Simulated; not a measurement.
# NaBr6ScRb2, PBE with spin-orbit coupling: a self-consistent calculation at fixed positions

Program: an electronic-structure code (development build), plane waves with its own PAW datasets. The cell is a known structure type with other elements put in, then strained and with its atoms displaced. It was generated, and needn't be a real material.

## Input

Lengths are in Å, energies in eV and positions fractional. Keys for the starting density, mixing and convergence are left out.

```yaml
crystal:
  lattice:
    - [0.027595, 5.460169, 5.449066]
    - [5.469064, 0.126163, 5.350498]
    - [5.565639, 5.458175, 0.029588]
  atoms:
    - { symbol: Na, position: [0.517466, 0.479064, 0.506607] }
    - { symbol: Br, position: [0.745657, 0.244672, 0.226604] }
    - { symbol: Br, position: [0.235951, 0.76573, 0.255896] }
    - { symbol: Br, position: [0.234614, 0.751414, 0.736873] }
    - { symbol: Br, position: [0.744226, 0.248314, 0.752565] }
    - { symbol: Br, position: [0.274842, 0.220176, 0.753] }
    - { symbol: Br, position: [0.743496, 0.749552, 0.235062] }
    - { symbol: Sc, position: [0.002248, 0.944022, 0.021629] }
    - { symbol: Rb, position: [0.250848, 0.274758, 0.23654] }
    - { symbol: Rb, position: [0.750123, 0.746981, 0.724904] }
kpoints:
  mp_grid: { grid: [3, 3, 3], shift: [0.5, 0.0, 0.5] }
magnetization:
  noncollinear: true
  spin_orbit: true
scf:
  occupations: { method: fermi_dirac, width: 0.0394 }
hamiltonian:
  pseudopotentials: { kind: paw_fr }
  xc: pbe
basis:
  ecutwfc: 420
```

## Result

- Free energy: -26875.8914 eV per cell, -2687.5891 eV per atom (its zero depends on the PAW datasets)
- Energy extrapolated to zero smearing: -26875.8914 eV per cell
- Valence electrons: 80
- k-points at the start of the run: 14
- Spin: spinor wavefunctions, with every site's spin moment under 0.01 μB

Electrons near each atom are the smooth valence density's integral over a sphere (radii in Å: Na 1.40, Br 1.40, Sc 1.40, Rb 1.40). The spheres may overlap, only waves up to 11 Å⁻¹ are summed, and the values aren't ionic charges.

| Atom | Electrons |
|---|---|
| Na 1 | 8.44 |
| Br 2 | 6.10 |
| Br 3 | 6.12 |
| Br 4 | 6.12 |
| Br 5 | 6.12 |
| Br 6 | 6.10 |
| Br 7 | 6.17 |
| Sc 8 | 9.45 |
| Rb 9 | 7.43 |
| Rb 10 | 7.43 |

Long-wave Fourier components of the smooth valence density, as its integral over the cell times exp(-iG·r), in electrons:

| h k l | d, Å | Re | Im |
|---|---|---|---|
| 1 1 1 | 6.338 | 1.80 | 1.98 |
| 1 0 0 | 6.296 | 0.69 | 0.87 |
| 0 0 1 | 6.289 | 1.42 | -0.76 |
| 0 1 0 | 6.143 | 1.29 | 2.02 |
| 0 1 1 | 5.502 | 13.9 | 1.18 |
| 1 0 1 | 5.394 | 13.7 | -2.82 |
| 1 1 0 | 5.383 | 13.6 | 4.66 |
| 1 1 2 | 3.897 | 17.1 | 0.55 |
| 1 0 -1 | 3.873 | 16.9 | 1.08 |
| 2 1 1 | 3.857 | 16.6 | 2.43 |
| 1 2 1 | 3.823 | 15.9 | 1.05 |
| 1 -1 0 | 3.808 | 16.1 | -6.22 |
| 0 1 -1 | 3.765 | 15.8 | 1.59 |
| 0 1 2 | 3.331 | 0.32 | 0.37 |

This state isn't known to be the ground state.
